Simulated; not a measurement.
# Pd2Sc3S8Al, PBE: a self-consistent calculation at fixed positions

Program: an electronic-structure code (development build), plane waves with its own PAW datasets. The cell is a known structure type with other elements put in, at an estimated volume. It was generated, and needn't be a real material.

## Input

Lengths are in Å, energies in eV and positions fractional. Keys for the starting density, mixing and convergence are left out.

```yaml
crystal:
  lattice:
    - [3.796848, 6.576334, 0.0]
    - [-3.796848, 6.576334, 0.0]
    - [0.0, 0.0, 6.082162]
  atoms:
    - { symbol: Pd, position: [0.66667, 0.66666, 0.39747] }
    - { symbol: Pd, position: [0.33333, 0.33334, 0.60253] }
    - { symbol: Sc, position: [0.5, 0.5, 0.0] }
    - { symbol: Sc, position: [0.0, 0.5, 0.0] }
    - { symbol: Sc, position: [0.5, 0.0, 0.0] }
    - { symbol: S, position: [0.66667, 0.66666, 0.76784] }
    - { symbol: S, position: [0.33333, 0.33334, 0.23216] }
    - { symbol: S, position: [0.3558, 0.8221, 0.23651] }
    - { symbol: S, position: [0.8221, 0.3558, 0.23651] }
    - { symbol: S, position: [0.8221, 0.8221, 0.23651] }
    - { symbol: S, position: [0.1779, 0.1779, 0.76349] }
    - { symbol: S, position: [0.1779, 0.6442, 0.76349] }
    - { symbol: S, position: [0.6442, 0.1779, 0.76349] }
    - { symbol: Al, position: [0.0, 0.0, 0.5] }
kpoints:
  mp_grid: { grid: [3, 3, 3], shift: [0.0, 0.0, 0.0] }
magnetization:
  spin_polarized: false
scf:
  occupations: { method: fermi_dirac, width: 0.0114 }
  lower_state_search: "off"
hamiltonian:
  pseudopotentials: { kind: paw }
  xc: pbe
basis:
  ecutwfc: 420
```

## Result

- Free energy: -28120.7121 eV per cell, -2008.6223 eV per atom (its zero depends on the PAW datasets)
- Energy extrapolated to zero smearing: -28120.7073 eV per cell
- Valence electrons: 120
- k-points at the start of the run: 7
- Spin: not polarised

Electrons near each atom are the smooth valence density's integral over a sphere (radii in Å: Pd 1.40, Sc 1.40, S 1.32, Al 1.40). The spheres may overlap, only waves up to 11 Å⁻¹ are summed, and the values aren't ionic charges.

| Atom | Electrons |
|---|---|
| Pd 1 | 17.67 |
| Pd 2 | 17.67 |
| Sc 3 | 9.61 |
| Sc 4 | 9.61 |
| Sc 5 | 9.61 |
| S 6 | 5.50 |
| S 7 | 5.50 |
| S 8 | 5.39 |
| S 9 | 5.39 |
| S 10 | 5.39 |
| S 11 | 5.39 |
| S 12 | 5.39 |
| S 13 | 5.39 |
| Al 14 | 1.48 |

Long-wave Fourier components of the smooth valence density, as its integral over the cell times exp(-iG·r), in electrons:

| h k l | d, Å | Re | Im |
|---|---|---|---|
| 0 1 0 | 6.576 | -26.1 | 0.00 |
| 1 0 0 | 6.576 | -26.1 | 0.00 |
| 1 1 0 | 6.576 | -26.1 | 0.00 |
| 0 0 1 | 6.082 | 4.01 | 0.00 |
| 0 1 1 | 4.465 | 18.2 | 0.00 |
| 0 1 -1 | 4.465 | -14.3 | 0.00 |
| 1 0 1 | 4.465 | 18.2 | 0.00 |
| 1 0 -1 | 4.465 | -14.3 | 0.00 |
| 1 1 1 | 4.465 | -14.3 | 0.00 |
| 1 1 -1 | 4.465 | 18.2 | 0.00 |
| 1 2 0 | 3.797 | 20.6 | 0.00 |
| 1 -1 0 | 3.797 | 20.6 | 0.00 |
| 2 1 0 | 3.797 | 20.6 | 0.00 |
| 0 2 0 | 3.288 | -3.56 | 0.00 |

This state isn't known to be the ground state.
